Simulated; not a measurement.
# Sn2Lu2Ag2, PBE: a self-consistent calculation at fixed positions

Program: an electronic-structure code (development build), plane waves with its own PAW datasets. The cell is strained, with displaced atoms. It was generated, and needn't be a real material.

## Input

Lengths are in Å, energies in eV and positions fractional. Keys for the starting density, mixing and convergence are left out.

```yaml
crystal:
  lattice:
    - [4.564907, -0.020625, -0.02324]
    - [-2.300315, 4.035597, 0.015451]
    - [-0.036262, 0.006902, 7.199785]
  atoms:
    - { symbol: Sn, position: [0.270055, 0.639142, 0.286429] }
    - { symbol: Sn, position: [0.638376, 0.273358, 0.802089] }
    - { symbol: Lu, position: [0.045021, 0.952831, 0.945382] }
    - { symbol: Lu, position: [0.075687, 0.986703, 0.468252] }
    - { symbol: Ag, position: [0.298641, 0.612913, 0.714084] }
    - { symbol: Ag, position: [0.645289, 0.274217, 0.191013] }
kpoints:
  mp_grid: { grid: [5, 5, 3], shift: [0.0, 0.5, 0.5] }
magnetization:
  spin_polarized: false
scf:
  occupations: { method: fermi_dirac }
  lower_state_search: "off"
hamiltonian:
  pseudopotentials: { kind: paw }
  xc: pbe
basis:
  ecutwfc: 420
```

## Result

- Free energy: -56694.9358 eV per cell, -9449.1560 eV per atom (its zero depends on the PAW datasets)
- Energy extrapolated to zero smearing: -56694.9167 eV per cell
- Valence electrons: 116
- k-points at the start of the run: 38
- Spin: not polarised

Electrons near each atom are the smooth valence density's integral over a sphere (radii in Å: Sn 1.40, Lu 1.40, Ag 1.40). The spheres may overlap, only waves up to 11 Å⁻¹ are summed, and the values aren't ionic charges.

| Atom | Electrons |
|---|---|
| Sn 1 | 12.58 |
| Sn 2 | 12.62 |
| Lu 3 | 23.01 |
| Lu 4 | 22.94 |
| Ag 5 | 18.27 |
| Ag 6 | 18.28 |

Long-wave Fourier components of the smooth valence density, as the integral over the cell of the density times exp(-iG·r), in electrons:

| h k l | d, Å | Re | Im |
|---|---|---|---|
| 0 0 1 | 7.199 | 2.74 | 3.58 |
| 0 1 0 | 4.025 | 17.0 | 0.13 |
| 1 -1 0 | 3.986 | 3.52 | -18.6 |
| 1 0 0 | 3.956 | 15.0 | -19.3 |
| 0 0 2 | 3.600 | -7.22 | 13.5 |
| 0 1 1 | 3.516 | -6.53 | -9.55 |
| 0 1 -1 | 3.511 | 8.79 | -6.51 |
| 1 -1 -1 | 3.502 | 3.75 | -16.3 |
| 1 0 -1 | 3.478 | -10.9 | 12.7 |
| 1 -1 1 | 3.473 | -10.8 | -4.15 |
| 1 0 1 | 3.455 | 4.44 | 16.8 |
| 0 1 2 | 2.686 | 34.7 | 25.4 |
| 1 -1 -2 | 2.685 | 32.2 | -34.3 |
| 0 1 -2 | 2.681 | 46.6 | -10.9 |

This state isn't known to be the ground state.
